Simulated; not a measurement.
# LaSi2Co2, a composed functional: a self-consistent calculation at fixed positions

Program: an electronic-structure code (development build), plane waves with its own PAW datasets. The cell is a slab in vacuum. It was generated, and needn't be a real material.

## Input

Lengths are in Å, energies in eV and positions fractional. Keys for the starting density, mixing and convergence are left out.

```yaml
crystal:
  lattice:
    - [5.621745, 0.0, 0.0]
    - [1.365008, 3.751775, 0.0]
    - [0.0, 0.0, 13.075295]
  atoms:
    - { symbol: La, position: [0.219306, 0.89881, 0.19147] }
    - { symbol: Si, position: [0.273002, 0.350091, 0.025939] }
    - { symbol: Si, position: [0.869664, 0.594569, 0.087301] }
    - { symbol: Co, position: [0.729726, 0.635836, 0.256837] }
    - { symbol: Co, position: [0.624262, 0.181397, 0.131065] }
kpoints:
  mp_grid: { grid: [4, 5, 1], shift: [0.0, 0.0, 0.0] }
magnetization:
  spin_polarized: false
scf:
  occupations: { method: fermi_dirac, width: 0.0287 }
  lower_state_search: "off"
hamiltonian:
  pseudopotentials: { kind: paw }
  xc: { exchange: { b88: 0.54, pbe: 0.46 }, correlation: lda }
basis:
  ecutwfc: 420
```

## Result

- Free energy: -17948.0665 eV per cell, -3589.6133 eV per atom (its zero depends on the PAW datasets)
- Energy extrapolated to zero smearing: -17948.0541 eV per cell
- Valence electrons: 53
- k-points at the start of the run: 11
- Spin: not polarised

Electrons near each atom are the smooth valence density's integral over a sphere (radii in Å: La 1.40, Si 1.40, Co 1.39). The spheres may overlap, only waves up to 11 Å⁻¹ are summed, and the values aren't ionic charges.

| Atom | Electrons |
|---|---|
| La 1 | 8.32 |
| Si 2 | 3.32 |
| Si 3 | 3.48 |
| Co 4 | 16.40 |
| Co 5 | 16.71 |

Long-wave Fourier components of the smooth valence density, as its integral over the cell times exp(-iG·r), in electrons:

| h k l | d, Å | Re | Im |
|---|---|---|---|
| 0 0 1 | 13.075 | 21.3 | -41.0 |
| 0 0 2 | 6.538 | -19.0 | -24.1 |
| 1 0 0 | 5.283 | -9.96 | 17.9 |
| 1 0 1 | 4.898 | 11.1 | 10.8 |
| 1 0 -1 | 4.898 | -22.3 | -4.58 |
| 0 0 3 | 4.358 | -13.9 | 5.10 |
| 1 0 2 | 4.109 | 7.54 | -3.74 |
| 1 0 -2 | 4.109 | -3.31 | -19.9 |
| 0 1 0 | 3.752 | -1.37 | 0.61 |
| 1 1 0 | 3.717 | -3.40 | -0.10 |
| 0 1 1 | 3.606 | 8.05 | -6.54 |
| 0 1 -1 | 3.606 | -0.60 | -10.1 |
| 1 1 1 | 3.575 | -1.53 | 11.8 |
| 1 1 -1 | 3.575 | 6.47 | 5.54 |

This state isn't known to be the ground state.
